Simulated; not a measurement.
# Al4Se3, CAM-B3LYP: a self-consistent calculation at fixed positions

Program: an electronic-structure code (development build), plane waves with its own PAW datasets. The cell is a known structure type with other elements put in, at an estimated volume. It was generated, and needn't be a real material.

## Input

Lengths are in Å, energies in eV and positions fractional. Keys for the starting density, mixing and convergence are left out.

```yaml
crystal:
  lattice:
    - [4.042569, 0.0, 0.0]
    - [-2.021284, 3.500969, 0.0]
    - [-2.021284, 1.16699, 10.111486]
  atoms:
    - { symbol: Al, position: [0.128, 0.872, 0.384] }
    - { symbol: Al, position: [0.872, 0.128, 0.616] }
    - { symbol: Se, position: [0.217, 0.783, 0.651] }
    - { symbol: Se, position: [0.783, 0.217, 0.349] }
    - { symbol: Al, position: [0.293, 0.707, 0.879] }
    - { symbol: Al, position: [0.707, 0.293, 0.121] }
    - { symbol: Se, position: [0.0, 0.0, 0.0] }
kpoints:
  mp_grid: { grid: [4, 4, 1], shift: [0, 0, 0] }
magnetization:
  spin_polarized: false
scf:
  occupations: { method: fermi_dirac, width: 0.0692 }
hamiltonian:
  pseudopotentials: { kind: paw }
  xc: cam_b3lyp
basis:
  ecutwfc: 420
```

## Result

The hybrid ran on the mesh above. Its free energy and density were then corrected to a 5×5×2 mesh, by adding the change that a BLYP run showed between the two meshes.

- Free energy: -18604.2321 eV per cell, -2657.7474 eV per atom (its zero depends on the PAW datasets)
- Valence electrons: 60
- k-points at the start of the run: 7
- Spin: not polarised

Electrons near each atom are the smooth valence density's integral over a sphere (radii in Å: Al 1.40, Se 1.40). The spheres may overlap, only waves up to 11 Å⁻¹ are summed, and the values aren't ionic charges.

| Atom | Electrons |
|---|---|
| Al 1 | 2.35 |
| Al 2 | 2.35 |
| Se 3 | 15.48 |
| Se 4 | 15.48 |
| Al 5 | 2.16 |
| Al 6 | 2.16 |
| Se 7 | 15.19 |

Long-wave Fourier components of the smooth valence density, as its integral over the cell times exp(-iG·r), in electrons:

| h k l | d, Å | Re | Im |
|---|---|---|---|
| 0 0 1 | 10.111 | -2.62 | 0.00 |
| 0 0 2 | 5.056 | 5.54 | 0.00 |
| 1 -1 -1 | 3.478 | 17.4 | 0.00 |
| 0 1 0 | 3.478 | 17.5 | 0.00 |
| 1 0 0 | 3.478 | 17.5 | 0.00 |
| 1 0 -1 | 3.411 | -11.2 | 0.00 |
| 1 -1 0 | 3.411 | -11.2 | 0.00 |
| 0 1 1 | 3.411 | -11.2 | 0.00 |
| 0 0 3 | 3.370 | 33.8 | 0.00 |
| 0 1 -1 | 3.179 | 26.0 | 0.00 |
| 1 0 1 | 3.179 | 26.0 | 0.00 |
| 1 -1 -2 | 3.179 | 25.8 | 0.00 |
| 0 1 2 | 3.032 | 28.3 | 0.00 |
| 1 0 -2 | 3.032 | 28.3 | 0.00 |

This state isn't known to be the ground state.
